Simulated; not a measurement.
# Ce4Mg4S8, PBE: a self-consistent calculation at fixed positions

Program: an electronic-structure code (development build), plane waves with its own PAW datasets. The cell is a known structure type with other elements put in, then strained and with its atoms displaced. It was generated, and needn't be a real material.

## Input

Lengths are in Å, energies in eV and positions fractional. Keys for the starting density, mixing and convergence are left out.

```yaml
crystal:
  lattice:
    - [14.212303, -0.101364, 0.053095]
    - [-0.030089, 4.1676, 0.015535]
    - [0.024966, 0.024609, 6.563732]
  atoms:
    - { symbol: Ce, position: [0.131796, 0.24096, 0.481669] }
    - { symbol: Ce, position: [0.350331, 0.720589, 0.001638] }
    - { symbol: Ce, position: [0.643578, 0.309222, 0.014525] }
    - { symbol: Ce, position: [0.854323, 0.773526, 0.512577] }
    - { symbol: Mg, position: [0.459653, 0.23408, 0.369768] }
    - { symbol: Mg, position: [0.054627, 0.717183, 0.892743] }
    - { symbol: Mg, position: [0.946059, 0.255873, 0.112399] }
    - { symbol: Mg, position: [0.557225, 0.753991, 0.592072] }
    - { symbol: S, position: [0.284088, 0.251013, 0.238648] }
    - { symbol: S, position: [0.218557, 0.808493, 0.761408] }
    - { symbol: S, position: [0.784593, 0.273955, 0.277702] }
    - { symbol: S, position: [0.706505, 0.824097, 0.734456] }
    - { symbol: S, position: [0.452876, 0.258739, 0.75061] }
    - { symbol: S, position: [0.034216, 0.715701, 0.253529] }
    - { symbol: S, position: [0.971704, 0.219307, 0.76148] }
    - { symbol: S, position: [0.546817, 0.765962, 0.245859] }
kpoints:
  mp_grid: { grid: [2, 4, 3], shift: [0.5, 0.5, 0.0] }
magnetization:
  spin_polarized: false
scf:
  occupations: { method: fermi_dirac, width: 0.0865 }
  lower_state_search: "off"
hamiltonian:
  pseudopotentials: { kind: paw }
  xc: pbe
basis:
  ecutwfc: 420
```

## Result

- Free energy: -41235.0752 eV per cell, -2577.1922 eV per atom (its zero depends on the PAW datasets)
- Energy extrapolated to zero smearing: -41234.6108 eV per cell
- Valence electrons: 136
- k-points at the start of the run: 12
- Spin: not polarised

Electrons near each atom are the smooth valence density's integral over a sphere (radii in Å: Ce 1.40, Mg 1.40, S 1.32). The spheres may overlap, only waves up to 11 Å⁻¹ are summed, and the values aren't ionic charges.

| Atom | Electrons |
|---|---|
| Ce 1 | 9.36 |
| Ce 2 | 9.44 |
| Ce 3 | 9.37 |
| Ce 4 | 9.41 |
| Mg 5 | 9.04 |
| Mg 6 | 9.12 |
| Mg 7 | 9.13 |
| Mg 8 | 9.18 |
| S 9 | 5.45 |
| S 10 | 5.45 |
| S 11 | 5.45 |
| S 12 | 5.48 |
| S 13 | 5.32 |
| S 14 | 5.44 |
| S 15 | 5.44 |
| S 16 | 5.47 |

Long-wave Fourier components of the smooth valence density, as its integral over the cell times exp(-iG·r), in electrons:

| h k l | d, Å | Re | Im |
|---|---|---|---|
| 1 0 0 | 14.211 | 0.55 | 0.98 |
| 2 0 0 | 7.105 | 19.8 | -2.86 |
| 0 0 1 | 6.564 | -0.03 | -3.16 |
| 1 0 1 | 5.976 | 3.66 | -2.40 |
| 1 0 -1 | 5.941 | 2.32 | -5.33 |
| 2 0 1 | 4.840 | 9.03 | -0.02 |
| 2 0 -1 | 4.803 | -11.0 | 3.58 |
| 3 0 0 | 4.737 | 2.37 | 0.90 |
| 0 1 0 | 4.167 | -0.62 | -0.57 |
| 1 -1 0 | 4.014 | -0.10 | 0.81 |
| 1 1 0 | 3.983 | -0.26 | -0.48 |
| 3 0 1 | 3.855 | 38.0 | 3.75 |
| 3 0 -1 | 3.827 | 34.7 | -1.06 |
| 2 -1 0 | 3.617 | -9.67 | 3.47 |

This state isn't known to be the ground state.
